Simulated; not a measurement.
# Ir4Cm2, PBE: a self-consistent calculation at fixed positions

Program: an electronic-structure code (development build), plane waves with its own PAW datasets. The cell is strained, with displaced atoms. It was generated, and needn't be a real material.

## Input

Lengths are in Å, energies in eV and positions fractional. Keys for the starting density, mixing and convergence are left out.

```yaml
crystal:
  lattice:
    - [0.000842, 3.901228, 3.893486]
    - [3.906459, -0.002635, 3.896963]
    - [3.90519, 3.903435, -0.001366]
  atoms:
    - { symbol: Ir, position: [0.606484, 0.606773, 0.640968], spin: 1.0 }
    - { symbol: Ir, position: [0.143585, 0.617472, 0.63403], spin: -1.0 }
    - { symbol: Ir, position: [0.652273, 0.560944, 0.130386], spin: 1.0 }
    - { symbol: Ir, position: [0.599655, 0.124741, 0.642302], spin: -1.0 }
    - { symbol: Cm, position: [0.018507, 0.995422, 0.020682], spin: 7.0 }
    - { symbol: Cm, position: [0.235822, 0.281257, 0.240353], spin: -7.0 }
kpoints:
  mp_grid: { grid: [4, 4, 4], shift: [0.0, 0.0, 0.5] }
magnetization:
  spin_polarized: true
scf:
  occupations: { method: gaussian, width: 0.0147 }
hamiltonian:
  pseudopotentials: { kind: paw }
  xc: pbe
basis:
  ecutwfc: 420
```

## Result

- Free energy: -80133.1248 eV per cell, -13355.5208 eV per atom (its zero depends on the PAW datasets)
- Energy extrapolated to zero smearing: -80133.1246 eV per cell
- Valence electrons: 104
- k-points at the start of the run: 32
- Spin: collinear
- Total spin moment of the cell: about 0.0 μB

Electrons near each atom are the smooth valence density's integral over a sphere (radii in Å: Ir 1.40, Cm 1.40). The spheres may overlap, only waves up to 11 Å⁻¹ are summed, and the values aren't ionic charges. The spin moments are the program's own, from other spheres that don't overlap.

| Atom | Electrons | Spin moment, μB |
|---|---|---|
| Ir 1 | 15.97 | 0.02 |
| Ir 2 | 15.99 | 0.00 |
| Ir 3 | 15.98 | 0.01 |
| Ir 4 | 15.96 | -0.01 |
| Cm 5 | 15.42 | 6.59 |
| Cm 6 | 15.43 | -6.63 |

Long-wave Fourier components of the smooth valence density, as its integral over the cell times exp(-iG·r), in electrons:

| h k l | d, Å | Re | Im |
|---|---|---|---|
| 0 1 0 | 4.508 | -12.6 | 0.21 |
| 0 0 1 | 4.506 | -2.64 | 6.01 |
| 1 1 1 | 4.504 | -5.18 | -8.23 |
| 1 0 0 | 4.503 | -6.35 | 1.82 |
| 0 1 1 | 3.905 | -3.02 | -0.49 |
| 1 0 1 | 3.904 | 5.22 | -5.16 |
| 1 1 0 | 3.896 | 4.52 | 0.70 |
| 1 -1 0 | 2.761 | 15.6 | -3.67 |
| 1 1 2 | 2.761 | 16.7 | -6.80 |
| 0 1 -1 | 2.759 | 17.5 | -2.86 |
| 1 2 1 | 2.759 | 15.5 | -2.05 |
| 1 0 -1 | 2.757 | 16.8 | 6.55 |
| 2 1 1 | 2.756 | 17.1 | -0.39 |
| 0 2 1 | 2.355 | 24.7 | 14.8 |

This state isn't known to be the ground state. An open f shell has many self-consistent states, and a run often ends in a higher one.
